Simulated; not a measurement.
# Br4H4Se4, r2SCAN: a self-consistent calculation at fixed positions

Program: an electronic-structure code (development build), plane waves with its own PAW datasets. The cell is a known structure type with other elements put in, then strained and with its atoms displaced. It was generated, and needn't be a real material.

## Input

Lengths are in Å, energies in eV and positions fractional. Keys for the starting density, mixing and convergence are left out.

```yaml
crystal:
  lattice:
    - [6.264625, 0.00138, -0.021303]
    - [0.000922, 4.138575, -0.014512]
    - [-2.877332, -0.027281, 7.655048]
  atoms:
    - { symbol: Br, position: [0.755833, 0.258556, 0.065246] }
    - { symbol: Br, position: [0.760163, 0.739197, 0.453818] }
    - { symbol: Br, position: [0.227058, 0.752436, 0.939104] }
    - { symbol: Br, position: [0.271746, 0.190801, 0.571276] }
    - { symbol: H, position: [0.299595, 0.124747, 0.224043] }
    - { symbol: H, position: [0.1865, 0.623208, 0.271236] }
    - { symbol: H, position: [0.696136, 0.847181, 0.771961] }
    - { symbol: H, position: [0.788313, 0.359429, 0.746046] }
    - { symbol: Se, position: [0.452027, 0.237904, 0.215919] }
    - { symbol: Se, position: [0.054269, 0.769742, 0.280903] }
    - { symbol: Se, position: [0.54418, 0.721415, 0.784851] }
    - { symbol: Se, position: [0.967529, 0.260793, 0.716979] }
kpoints:
  mp_grid: { grid: [3, 4, 3], shift: [0.0, 0.5, 0.5] }
magnetization:
  spin_polarized: false
scf:
  occupations: { method: fermi_dirac }
  lower_state_search: "off"
hamiltonian:
  pseudopotentials: { kind: paw }
  xc: r2scan
basis:
  ecutwfc: 500
```

## Result

- Free energy: -33130.6499 eV per cell, -2760.8875 eV per atom (its zero depends on the PAW datasets)
- Energy extrapolated to zero smearing: -33130.5463 eV per cell
- Valence electrons: 96
- k-points at the start of the run: 18
- Spin: not polarised

Electrons near each atom are the smooth valence density's integral over a sphere (radii in Å: Br 1.40, H 0.66, Se 1.40). The spheres may overlap, only waves up to 11 Å⁻¹ are summed, and the values aren't ionic charges.

| Atom | Electrons |
|---|---|
| Br 1 | 6.03 |
| Br 2 | 5.99 |
| Br 3 | 6.00 |
| Br 4 | 6.04 |
| H 5 | 1.33 |
| H 6 | 1.45 |
| H 7 | 1.22 |
| H 8 | 0.92 |
| Se 9 | 15.45 |
| Se 10 | 15.46 |
| Se 11 | 15.39 |
| Se 12 | 15.23 |

Long-wave Fourier components of the smooth valence density, as its integral over the cell times exp(-iG·r), in electrons:

| h k l | d, Å | Re | Im |
|---|---|---|---|
| 0 0 1 | 7.645 | 0.50 | 0.63 |
| 1 0 0 | 5.857 | 0.62 | -2.05 |
| 1 0 -1 | 5.735 | 0.38 | -0.07 |
| 0 1 0 | 4.138 | 0.47 | 0.12 |
| 1 0 1 | 4.012 | -19.4 | 0.07 |
| 1 0 -2 | 3.896 | 0.28 | 2.21 |
| 0 0 2 | 3.822 | -36.5 | -1.18 |
| 0 1 -1 | 3.650 | -1.11 | 4.25 |
| 0 1 1 | 3.629 | -1.48 | -4.80 |
| 1 -1 0 | 3.383 | 1.19 | -3.93 |
| 1 1 0 | 3.377 | 0.83 | -2.54 |
| 1 1 -1 | 3.361 | -34.2 | 1.81 |
| 1 -1 -1 | 3.351 | 33.9 | -1.32 |
| 2 0 -1 | 3.131 | -0.69 | -2.49 |

This state isn't known to be the ground state.
